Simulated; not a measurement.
# CH4, PBE: a self-consistent calculation at fixed positions

Program: an electronic-structure code (development build), plane waves with its own PAW datasets. The system is an isolated atom, molecule or cluster in a periodic box.

## Input

Lengths are in Å, energies in eV and positions fractional. Keys for the starting density, mixing and convergence are left out.

```yaml
crystal:
  lattice:
    - [11.388344, 0.0, 0.0]
    - [0.0, 11.387495, 0.0]
    - [0.0, 0.0, 11.551198]
  atoms:
    - { symbol: C, position: [0.483820789, 0.4829289, 0.518284947] }
    - { symbol: H, position: [0.435994533, 0.436027049, 0.570152325] }
    - { symbol: H, position: [0.564005467, 0.443304572, 0.512387537] }
    - { symbol: H, position: [0.436851661, 0.487993572, 0.429847675] }
    - { symbol: H, position: [0.491978527, 0.563972951, 0.555413854] }
kpoints:
  mp_grid: { grid: [1, 1, 1], shift: [0.0, 0.0, 0.0] }
magnetization:
  spin_polarized: false
scf:
  occupations: { method: gaussian, width: 0.0289 }
  lower_state_search: "off"
hamiltonian:
  pseudopotentials: { kind: paw }
  xc: pbe
basis:
  ecutwfc: 420
```

## Result

- Free energy: -315.1031 eV per cell, -63.0206 eV per atom (its zero depends on the PAW datasets)
- Energy extrapolated to zero smearing: -315.1031 eV per cell
- Valence electrons: 8
- k-points at the start of the run: 1
- Spin: not polarised

Electrons near each atom are the smooth valence density's integral over a sphere (radii in Å: C 1.06, H 0.66). The spheres may overlap, only waves up to 11 Å⁻¹ are summed, and the values aren't ionic charges.

| Atom | Electrons |
|---|---|
| C 1 | 4.83 |
| H 2 | 1.04 |
| H 3 | 0.96 |
| H 4 | 0.80 |
| H 5 | 0.96 |

Long-wave Fourier components of the smooth valence density, as its integral over the cell times exp(-iG·r), in electrons:

| h k l | d, Å | Re | Im |
|---|---|---|---|
| 0 0 1 | 11.551 | -7.48 | 0.84 |
| 1 0 0 | 11.388 | -7.49 | -0.81 |
| 0 1 0 | 11.387 | -7.50 | -0.82 |
| 1 0 1 | 8.110 | 7.05 | -0.08 |
| 1 0 -1 | 8.110 | 6.97 | 1.52 |
| 0 1 1 | 8.109 | 7.10 | 0.02 |
| 0 1 -1 | 8.109 | 6.95 | 1.53 |
| 1 1 0 | 8.053 | 6.96 | 1.51 |
| 1 -1 0 | 8.053 | 7.10 | 0.04 |
| 1 1 1 | 6.606 | -6.62 | -0.69 |
| 1 1 -1 | 6.606 | -6.44 | -2.07 |
| 1 -1 1 | 6.606 | -6.61 | 0.77 |
| 1 -1 -1 | 6.606 | -6.67 | -0.75 |
| 0 0 2 | 5.776 | 6.12 | -1.48 |

This state isn't known to be the ground state.
